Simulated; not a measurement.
# SiCs2F6, r2SCANh: a self-consistent calculation at fixed positions

Program: an electronic-structure code (development build), plane waves with its own PAW datasets. The cell is strained, with displaced atoms. It was generated, and needn't be a real material.

## Input

Lengths are in Å, energies in eV and positions fractional. Keys for the starting density, mixing and convergence are left out.

```yaml
crystal:
  lattice:
    - [-0.045364, 4.514856, 4.45756]
    - [4.56498, -0.042692, 4.454888]
    - [4.57724, 4.524444, -0.054952]
  atoms:
    - { symbol: Si, position: [0.012979, 0.973713, 0.015997] }
    - { symbol: Cs, position: [0.212005, 0.244776, 0.281425] }
    - { symbol: Cs, position: [0.743642, 0.782389, 0.750014] }
    - { symbol: F, position: [0.757536, 0.212581, 0.197109] }
    - { symbol: F, position: [0.254407, 0.76682, 0.202594] }
    - { symbol: F, position: [0.209932, 0.788008, 0.779103] }
    - { symbol: F, position: [0.768937, 0.228027, 0.822021] }
    - { symbol: F, position: [0.177904, 0.220973, 0.80044] }
    - { symbol: F, position: [0.815079, 0.803351, 0.188048] }
kpoints:
  mp_grid: { grid: [2, 2, 2], shift: [0, 0, 0] }
magnetization:
  spin_polarized: false
scf:
  occupations: { method: fermi_dirac }
hamiltonian:
  pseudopotentials: { kind: paw }
  xc: r2scanh
basis:
  ecutwfc: 500
```

## Result

The hybrid ran on the mesh above. Its free energy and density were then corrected to a 4×4×4 mesh, by adding the change that an r2SCAN run showed between the two meshes.

- Free energy: -16878.6474 eV per cell, -1875.4053 eV per atom (its zero depends on the PAW datasets)
- Valence electrons: 64
- k-points at the start of the run: 8
- Spin: not polarised

Electrons near each atom are the smooth valence density's integral over a sphere (radii in Å: Si 1.40, Cs 1.40, F 0.96). The spheres may overlap, only waves up to 11 Å⁻¹ are summed, and the values aren't ionic charges.

| Atom | Electrons |
|---|---|
| Si 1 | 4.67 |
| Cs 2 | 6.68 |
| Cs 3 | 6.68 |
| F 4 | 6.71 |
| F 5 | 6.69 |
| F 6 | 6.70 |
| F 7 | 6.71 |
| F 8 | 6.72 |
| F 9 | 6.81 |

Long-wave Fourier components of the smooth valence density, as the integral over the cell of the density times exp(-iG·r), in electrons:

| h k l | d, Å | Re | Im |
|---|---|---|---|
| 0 0 1 | 5.271 | 13.7 | 0.06 |
| 1 0 0 | 5.255 | 11.3 | 0.34 |
| 0 1 0 | 5.252 | 11.6 | -0.19 |
| 1 1 1 | 5.186 | 13.3 | 0.21 |
| 0 1 1 | 4.593 | 5.10 | -0.04 |
| 1 0 1 | 4.541 | 4.77 | 4.01 |
| 1 1 0 | 4.483 | 7.15 | 0.68 |
| 1 -1 0 | 3.241 | -3.02 | 2.36 |
| 1 0 -1 | 3.229 | -0.27 | 1.50 |
| 1 1 2 | 3.217 | 1.19 | -1.30 |
| 0 1 -1 | 3.209 | -0.35 | -0.47 |
| 1 2 1 | 3.188 | -0.22 | -2.80 |
| 2 1 1 | 3.172 | -0.54 | 5.80 |
| 1 -1 -1 | 2.773 | -3.08 | -0.03 |

This state isn't known to be the ground state.
